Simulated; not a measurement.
# Ge4Hf2, HSE06: a self-consistent calculation at fixed positions

Program: an electronic-structure code (development build), plane waves with its own PAW datasets. The cell is a known structure type with other elements put in, at an estimated volume. It was generated, and needn't be a real material.

## Input

Lengths are in Å, energies in eV and positions fractional. Keys for the starting density, mixing and convergence are left out.

```yaml
crystal:
  lattice:
    - [3.907265, 0.0, 0.0]
    - [1.953632, -7.720593, 0.0]
    - [0.0, 0.0, -3.877671]
  atoms:
    - { symbol: Ge, position: [0.75, 0.5, 0.75] }
    - { symbol: Ge, position: [0.25, 0.5, 0.25] }
    - { symbol: Hf, position: [0.106, 0.788, 0.75] }
    - { symbol: Hf, position: [0.894, 0.212, 0.25] }
    - { symbol: Ge, position: [0.441, 0.118, 0.75] }
    - { symbol: Ge, position: [0.559, 0.882, 0.25] }
kpoints:
  mp_grid: { grid: [3, 2, 3], shift: [0, 0, 0] }
magnetization:
  spin_polarized: false
scf:
  occupations: { method: fermi_dirac }
hamiltonian:
  pseudopotentials: { kind: paw }
  xc: hse06
basis:
  ecutwfc: 420
```

## Result

The hybrid ran on the mesh above. Its free energy and density were then corrected to a 5×3×5 mesh, by adding the change that a PBE run showed between the two meshes.

- Free energy: -48629.4121 eV per cell, -8104.9020 eV per atom (its zero depends on the PAW datasets)
- Valence electrons: 108
- k-points at the start of the run: 8
- Spin: not polarised

Electrons near each atom are the smooth valence density's integral over a sphere (radii in Å: Ge 1.40, Hf 1.40). The spheres may overlap, only waves up to 11 Å⁻¹ are summed, and the values aren't ionic charges.

| Atom | Electrons |
|---|---|
| Ge 1 | 12.93 |
| Ge 2 | 12.93 |
| Hf 3 | 23.83 |
| Hf 4 | 23.83 |
| Ge 5 | 13.06 |
| Ge 6 | 13.06 |

Long-wave Fourier components of the smooth valence density, as its integral over the cell times exp(-iG·r), in electrons:

| h k l | d, Å | Re | Im |
|---|---|---|---|
| 0 1 0 | 7.721 | 4.52 | 0.00 |
| 0 2 0 | 3.860 | -11.7 | 0.00 |
| 1 1 0 | 3.788 | 10.8 | 0.00 |
| 1 0 0 | 3.788 | 10.8 | 0.00 |
| 0 1 1 | 3.465 | -22.5 | 0.00 |
| 0 1 -1 | 3.465 | 22.5 | 0.00 |
| 1 2 0 | 3.112 | -23.4 | 0.00 |
| 1 -1 0 | 3.112 | -23.4 | 0.00 |
| 0 2 1 | 2.736 | 3.44 | 0.00 |
| 0 2 -1 | 2.736 | -3.44 | 0.00 |
| 1 0 1 | 2.710 | 8.27 | 0.00 |
| 1 0 -1 | 2.710 | -8.27 | 0.00 |
| 1 1 1 | 2.710 | -8.27 | 0.00 |
| 1 1 -1 | 2.710 | 8.27 | 0.00 |

This state isn't known to be the ground state.
